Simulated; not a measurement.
# Sr2F2Zn2Sb2, PBE: a self-consistent calculation at fixed positions

Program: an electronic-structure code (development build), plane waves with its own PAW datasets. The cell is a known structure type with other elements put in, at an estimated volume. It was generated, and needn't be a real material.

## Input

Lengths are in Å, energies in eV and positions fractional. Keys for the starting density, mixing and convergence are left out.

```yaml
crystal:
  lattice:
    - [4.299193, 0.0, 0.0]
    - [0.0, 4.299193, 0.0]
    - [0.0, 0.0, 9.472309]
  atoms:
    - { symbol: Sr, position: [0.75, 0.75, 0.35079] }
    - { symbol: Sr, position: [0.25, 0.25, 0.64921] }
    - { symbol: F, position: [0.25, 0.75, 0.5] }
    - { symbol: F, position: [0.75, 0.25, 0.5] }
    - { symbol: Zn, position: [0.25, 0.75, 0.0] }
    - { symbol: Zn, position: [0.75, 0.25, 0.0] }
    - { symbol: Sb, position: [0.25, 0.25, 0.16604] }
    - { symbol: Sb, position: [0.75, 0.75, 0.83396] }
kpoints:
  mp_grid: { grid: [4, 4, 2], shift: [0.5, 0.5, 0.5] }
magnetization:
  spin_polarized: false
scf:
  occupations: { method: fermi_dirac }
  lower_state_search: "off"
hamiltonian:
  pseudopotentials: { kind: paw }
  xc: pbe
basis:
  ecutwfc: 420
```

## Result

- Free energy: -28320.8419 eV per cell, -3540.1052 eV per atom (its zero depends on the PAW datasets)
- Energy extrapolated to zero smearing: -28320.8419 eV per cell
- Valence electrons: 88
- k-points at the start of the run: 3
- Spin: not polarised

Electrons near each atom are the smooth valence density's integral over a sphere (radii in Å: Sr 1.40, F 0.96, Zn 1.40, Sb 1.40). The spheres may overlap, only waves up to 11 Å⁻¹ are summed, and the values aren't ionic charges.

| Atom | Electrons |
|---|---|
| Sr 1 | 7.98 |
| Sr 2 | 7.98 |
| F 3 | 6.70 |
| F 4 | 6.70 |
| Zn 5 | 11.33 |
| Zn 6 | 11.33 |
| Sb 7 | 13.33 |
| Sb 8 | 13.33 |

Long-wave Fourier components of the smooth valence density, as its integral over the cell times exp(-iG·r), in electrons:

| h k l | d, Å | Re | Im |
|---|---|---|---|
| 0 0 1 | 9.472 | 12.8 | 0.00 |
| 0 0 2 | 4.736 | 17.3 | 0.00 |
| 0 1 1 | 3.915 | -9.06 | 0.00 |
| 0 1 -1 | 3.915 | 9.06 | 0.00 |
| 1 0 1 | 3.915 | -9.06 | 0.00 |
| 1 0 -1 | 3.915 | 9.06 | 0.00 |
| 0 1 2 | 3.183 | -25.7 | 0.00 |
| 0 1 -2 | 3.183 | 25.7 | 0.00 |
| 1 0 2 | 3.183 | -25.7 | 0.00 |
| 1 0 -2 | 3.183 | 25.7 | 0.00 |
| 0 0 3 | 3.157 | -3.34 | 0.00 |
| 1 1 0 | 3.040 | 0.74 | 0.00 |
| 1 -1 0 | 3.040 | -0.74 | 0.00 |
| 1 1 1 | 2.895 | 2.24 | 0.00 |

This state isn't known to be the ground state.
